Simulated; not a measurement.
# I2Ag, PBE: a self-consistent calculation at fixed positions

Program: an electronic-structure code (development build), plane waves with its own PAW datasets. The cell is a known structure type with other elements put in, at an estimated volume. It was generated, and needn't be a real material.

## Input

Lengths are in Å, energies in eV and positions fractional. Keys for the starting density, mixing and convergence are left out.

```yaml
crystal:
  lattice:
    - [0.0, 4.28435, 0.0]
    - [4.28435, 0.0, 0.0]
    - [2.142175, 2.142175, -5.21906]
  atoms:
    - { symbol: I, position: [0.3347, 0.3347, 0.3306] }
    - { symbol: I, position: [0.6653, 0.6653, 0.6694] }
    - { symbol: Ag, position: [0.0, 0.0, 0.0] }
kpoints:
  mp_grid: { grid: [5, 5, 4], shift: [0.0, 0.0, 0.0] }
magnetization:
  spin_polarized: false
scf:
  occupations: { method: fermi_dirac }
  lower_state_search: "off"
hamiltonian:
  pseudopotentials: { kind: paw }
  xc: pbe
basis:
  ecutwfc: 420
```

## Result

- Free energy: -22615.3808 eV per cell, -7538.4603 eV per atom (its zero depends on the PAW datasets)
- Energy extrapolated to zero smearing: -22615.3258 eV per cell
- Valence electrons: 53
- k-points at the start of the run: 33
- Spin: not polarised

Electrons near each atom are the smooth valence density's integral over a sphere (radii in Å: I 1.40, Ag 1.40). The spheres may overlap, only waves up to 11 Å⁻¹ are summed, and the values aren't ionic charges.

| Atom | Electrons |
|---|---|
| I 1 | 14.98 |
| I 2 | 14.98 |
| Ag 3 | 17.71 |

Long-wave Fourier components of the smooth valence density, as its integral over the cell times exp(-iG·r), in electrons:

| h k l | d, Å | Re | Im |
|---|---|---|---|
| 0 0 1 | 5.219 | 2.75 | 0.00 |
| 0 1 0 | 3.963 | 2.29 | 0.00 |
| 0 1 1 | 3.963 | 2.29 | 0.00 |
| 1 0 0 | 3.963 | 2.29 | 0.00 |
| 1 0 1 | 3.963 | 2.29 | 0.00 |
| 1 1 1 | 3.030 | 33.0 | 0.00 |
| 1 -1 0 | 3.030 | 33.0 | 0.00 |
| 0 1 2 | 2.701 | 30.0 | 0.00 |
| 0 1 -1 | 2.701 | 30.0 | 0.00 |
| 1 0 2 | 2.701 | 30.0 | 0.00 |
| 1 0 -1 | 2.701 | 30.0 | 0.00 |
| 1 1 0 | 2.620 | 2.76 | 0.00 |
| 1 1 2 | 2.620 | 2.76 | 0.00 |
| 1 -1 1 | 2.620 | 2.76 | 0.00 |

This state isn't known to be the ground state.
